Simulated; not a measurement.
# In8Ni2La2, a composed functional: a self-consistent calculation at fixed positions

Program: an electronic-structure code (development build), plane waves with its own PAW datasets. The cell is a slab in vacuum. It was generated, and needn't be a real material.

## Input

Lengths are in Å, energies in eV and positions fractional. Keys for the starting density, mixing and convergence are left out.

```yaml
crystal:
  lattice:
    - [4.408994, 0.0, 0.0]
    - [2.708821, 8.386699, 0.0]
    - [0.0, 0.0, 22.76475]
  atoms:
    - { symbol: In, position: [0.437687, 0.042662, 0.54313832] }
    - { symbol: In, position: [0.48636, 0.997111, 0.38321466] }
    - { symbol: Ni, position: [0.810266, 0.449113, 0.45026358] }
    - { symbol: Ni, position: [0.053802, 0.583107, 0.62661571] }
    - { symbol: In, position: [0.303526, 0.412084, 0.5279891] }
    - { symbol: In, position: [0.738814, 0.614985, 0.37338429] }
    - { symbol: In, position: [0.663346, 0.653266, 0.55216429] }
    - { symbol: In, position: [0.290092, 0.39596, 0.39359181] }
    - { symbol: La, position: [0.082224, 0.763077, 0.45862974] }
    - { symbol: La, position: [0.821581, 0.239123, 0.61616443] }
    - { symbol: In, position: [0.878669, 0.151794, 0.44610435] }
    - { symbol: In, position: [0.036866, 0.864608, 0.62515591] }
kpoints:
  mp_grid: { grid: [4, 2, 1], shift: [0.5, 0.0, 0.0] }
magnetization:
  spin_polarized: false
scf:
  occupations: { method: fermi_dirac }
  lower_state_search: "off"
hamiltonian:
  pseudopotentials: { kind: paw }
  xc: { exchange: pbe, correlation: lyp }
efield:
  axis: 3
  dipole_correction: true
basis:
  ecutwfc: 420
```

## Result

- Free energy: -68922.3830 eV per cell, -5743.5319 eV per atom (its zero depends on the PAW datasets)
- Energy extrapolated to zero smearing: -68922.2434 eV per cell
- Valence electrons: 162
- k-points at the start of the run: 4
- Spin: not polarised

Electrons near each atom are the smooth valence density's integral over a sphere (radii in Å: In 1.40, Ni 1.38, La 1.40). The spheres may overlap, only waves up to 11 Å⁻¹ are summed, and the values aren't ionic charges.

| Atom | Electrons |
|---|---|
| In 1 | 11.51 |
| In 2 | 11.44 |
| Ni 3 | 17.94 |
| Ni 4 | 17.49 |
| In 5 | 11.60 |
| In 6 | 11.71 |
| In 7 | 11.63 |
| In 8 | 11.61 |
| La 9 | 8.29 |
| La 10 | 8.21 |
| In 11 | 11.56 |
| In 12 | 11.50 |

Long-wave Fourier components of the smooth valence density, as its integral over the cell times exp(-iG·r), in electrons:

| h k l | d, Å | Re | Im |
|---|---|---|---|
| 0 0 1 | 22.765 | -135 | 0.58 |
| 0 0 2 | 11.382 | 69.5 | 1.61 |
| 0 1 0 | 8.387 | -27.2 | 3.84 |
| 0 1 1 | 7.870 | 14.0 | 0.99 |
| 0 1 -1 | 7.870 | 31.9 | -1.36 |
| 0 0 3 | 7.588 | -1.16 | -6.63 |
| 0 1 2 | 6.752 | 1.77 | -10.7 |
| 0 1 -2 | 6.752 | -26.9 | -5.14 |
| 0 0 4 | 5.691 | -38.6 | 11.5 |
| 0 1 3 | 5.627 | -12.8 | 19.0 |
| 0 1 -3 | 5.627 | 16.0 | 9.05 |
| 0 1 4 | 4.709 | 14.7 | -20.7 |
| 0 1 -4 | 4.709 | -5.19 | -5.61 |
| 0 0 5 | 4.553 | 40.3 | -12.5 |

This state isn't known to be the ground state.
